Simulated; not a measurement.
# CuO6TeBa2, BLYP: a self-consistent calculation at fixed positions

Program: an electronic-structure code (development build), plane waves with its own PAW datasets. The cell is a slab in vacuum. It was generated, and needn't be a real material.

## Input

Lengths are in Å, energies in eV and positions fractional. Keys for the starting density, mixing and convergence are left out.

```yaml
crystal:
  lattice:
    - [5.524972, 0.0, 0.0]
    - [2.854313, -5.117416, 0.0]
    - [0.0, 0.0, 20.79782695]
  atoms:
    - { symbol: Cu, position: [0.825997, 0.742289, 0.52016112] }
    - { symbol: O, position: [0.022687, 0.877389, 0.57471925] }
    - { symbol: O, position: [0.158256, 0.596705, 0.46442196] }
    - { symbol: O, position: [0.693134, 0.568704, 0.45943527] }
    - { symbol: O, position: [0.526519, 0.867327, 0.58771847] }
    - { symbol: Te, position: [0.462707, 0.466958, 0.40869654] }
    - { symbol: O, position: [0.067449, 0.314552, 0.59130346] }
    - { symbol: O, position: [0.620107, 0.138226, 0.45209189] }
    - { symbol: Ba, position: [0.524233, 0.348897, 0.5787312] }
    - { symbol: Ba, position: [0.146334, 0.083008, 0.46623867] }
kpoints:
  mp_grid: { grid: [4, 4, 1], shift: [0.5, 0.0, 0.0] }
magnetization:
  spin_polarized: false
scf:
  occupations: { method: fermi_dirac }
  lower_state_search: "off"
hamiltonian:
  pseudopotentials: { kind: paw }
  xc: blyp
efield:
  axis: 3
  dipole_correction: true
basis:
  ecutwfc: 420
```

## Result

- Free energy: -28980.8533 eV per cell, -2898.0853 eV per atom (its zero depends on the PAW datasets)
- Energy extrapolated to zero smearing: -28980.7713 eV per cell
- Valence electrons: 91
- k-points at the start of the run: 8
- Spin: not polarised

Electrons near each atom are the smooth valence density's integral over a sphere (radii in Å: Cu 1.40, O 0.95, Te 1.40, Ba 1.40). The spheres may overlap, only waves up to 11 Å⁻¹ are summed, and the values aren't ionic charges.

| Atom | Electrons |
|---|---|
| Cu 1 | 18.78 |
| O 2 | 5.42 |
| O 3 | 5.74 |
| O 4 | 5.69 |
| O 5 | 5.36 |
| Te 6 | 14.70 |
| O 7 | 5.34 |
| O 8 | 5.69 |
| Ba 9 | 7.35 |
| Ba 10 | 7.38 |

Long-wave Fourier components of the smooth valence density, as its integral over the cell times exp(-iG·r), in electrons:

| h k l | d, Å | Re | Im |
|---|---|---|---|
| 0 0 1 | 20.798 | -82.8 | 1.03 |
| 0 0 2 | 10.399 | 61.1 | -1.51 |
| 0 0 3 | 6.933 | -33.3 | 1.02 |
| 0 0 4 | 5.199 | 7.81 | 0.57 |
| 0 1 0 | 5.117 | -11.8 | 10.0 |
| 0 1 1 | 4.969 | 7.07 | -3.35 |
| 0 1 -1 | 4.969 | 12.8 | -18.3 |
| 1 1 0 | 4.898 | -2.75 | 12.2 |
| 1 0 0 | 4.825 | -4.53 | 10.2 |
| 1 1 1 | 4.768 | 6.72 | -20.0 |
| 1 1 -1 | 4.768 | 1.74 | -2.78 |
| 1 0 1 | 4.700 | 0.04 | -3.40 |
| 1 0 -1 | 4.700 | 4.71 | -17.9 |
| 0 1 2 | 4.592 | 0.41 | 0.49 |

This state isn't known to be the ground state.
